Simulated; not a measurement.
# Os8Gd4, PBE: a self-consistent calculation at fixed positions

Program: an electronic-structure code (development build), plane waves with its own PAW datasets. The cell is a slab in vacuum. It was generated, and needn't be a real material.

## Input

Lengths are in Å, energies in eV and positions fractional. Keys for the starting density, mixing and convergence are left out.

```yaml
crystal:
  lattice:
    - [5.241839, 0.0, 0.0]
    - [-2.82233, 9.631058, 0.0]
    - [0.0, 0.0, 20.33238009]
  atoms:
    - { symbol: Os, position: [0.121984, 0.938175, 0.46500995] }
    - { symbol: Os, position: [0.335272, 0.34227, 0.56119528] }
    - { symbol: Os, position: [0.185909, 0.062815, 0.5756028] }
    - { symbol: Os, position: [0.259441, 0.691925, 0.44332741] }
    - { symbol: Os, position: [0.481414, 0.164748, 0.47755848] }
    - { symbol: Os, position: [0.468215, 0.600053, 0.54010901] }
    - { symbol: Os, position: [0.000119, 0.173599, 0.47714088] }
    - { symbol: Os, position: [0.763941, 0.690744, 0.44875194] }
    - { symbol: Gd, position: [0.618464, 0.928366, 0.53882714] }
    - { symbol: Gd, position: [0.87331, 0.44452, 0.51652423] }
    - { symbol: Gd, position: [0.373706, 0.425284, 0.41805239] }
    - { symbol: Gd, position: [0.041785, 0.752204, 0.58194762] }
kpoints:
  mp_grid: { grid: [4, 2, 1], shift: [0.5, 0.0, 0.0] }
magnetization:
  spin_polarized: false
scf:
  occupations: { method: gaussian, width: 0.0368 }
  lower_state_search: "off"
hamiltonian:
  pseudopotentials: { kind: paw }
  xc: pbe
efield:
  axis: 3
  dipole_correction: true
  amplitude: 0.266
basis:
  ecutwfc: 420
```

## Result

- Free energy: -128363.6754 eV per cell, -10696.9729 eV per atom (its zero depends on the PAW datasets)
- Energy extrapolated to zero smearing: -128363.6514 eV per cell
- Valence electrons: 200
- k-points at the start of the run: 4
- Spin: not polarised

Electrons near each atom are the smooth valence density's integral over a sphere (radii in Å: Os 1.40, Gd 1.40). The spheres may overlap, only waves up to 11 Å⁻¹ are summed, and the values aren't ionic charges.

| Atom | Electrons |
|---|---|
| Os 1 | 14.89 |
| Os 2 | 14.80 |
| Os 3 | 14.88 |
| Os 4 | 14.80 |
| Os 5 | 14.93 |
| Os 6 | 15.00 |
| Os 7 | 14.89 |
| Os 8 | 14.93 |
| Gd 9 | 15.99 |
| Gd 10 | 16.01 |
| Gd 11 | 15.97 |
| Gd 12 | 15.97 |

Long-wave Fourier components of the smooth valence density, as its integral over the cell times exp(-iG·r), in electrons:

| h k l | d, Å | Re | Im |
|---|---|---|---|
| 0 0 1 | 20.332 | -186 | 4.64 |
| 0 0 2 | 10.166 | 149 | -7.51 |
| 0 1 0 | 9.631 | -4.11 | 8.74 |
| 0 1 1 | 8.704 | 2.09 | 0.86 |
| 0 1 -1 | 8.704 | 3.94 | -15.0 |
| 0 1 2 | 6.992 | 0.95 | -9.86 |
| 0 1 -2 | 6.992 | -1.15 | 15.0 |
| 0 0 3 | 6.777 | -98.2 | 7.60 |
| 0 1 3 | 5.543 | -3.60 | 15.0 |
| 0 1 -3 | 5.543 | -3.59 | -8.09 |
| 1 -1 0 | 5.084 | 28.4 | -13.6 |
| 0 0 4 | 5.083 | 47.0 | -5.02 |
| 1 0 0 | 5.030 | -1.24 | -29.8 |
| 1 -1 1 | 4.932 | -19.5 | 11.3 |

This state isn't known to be the ground state.
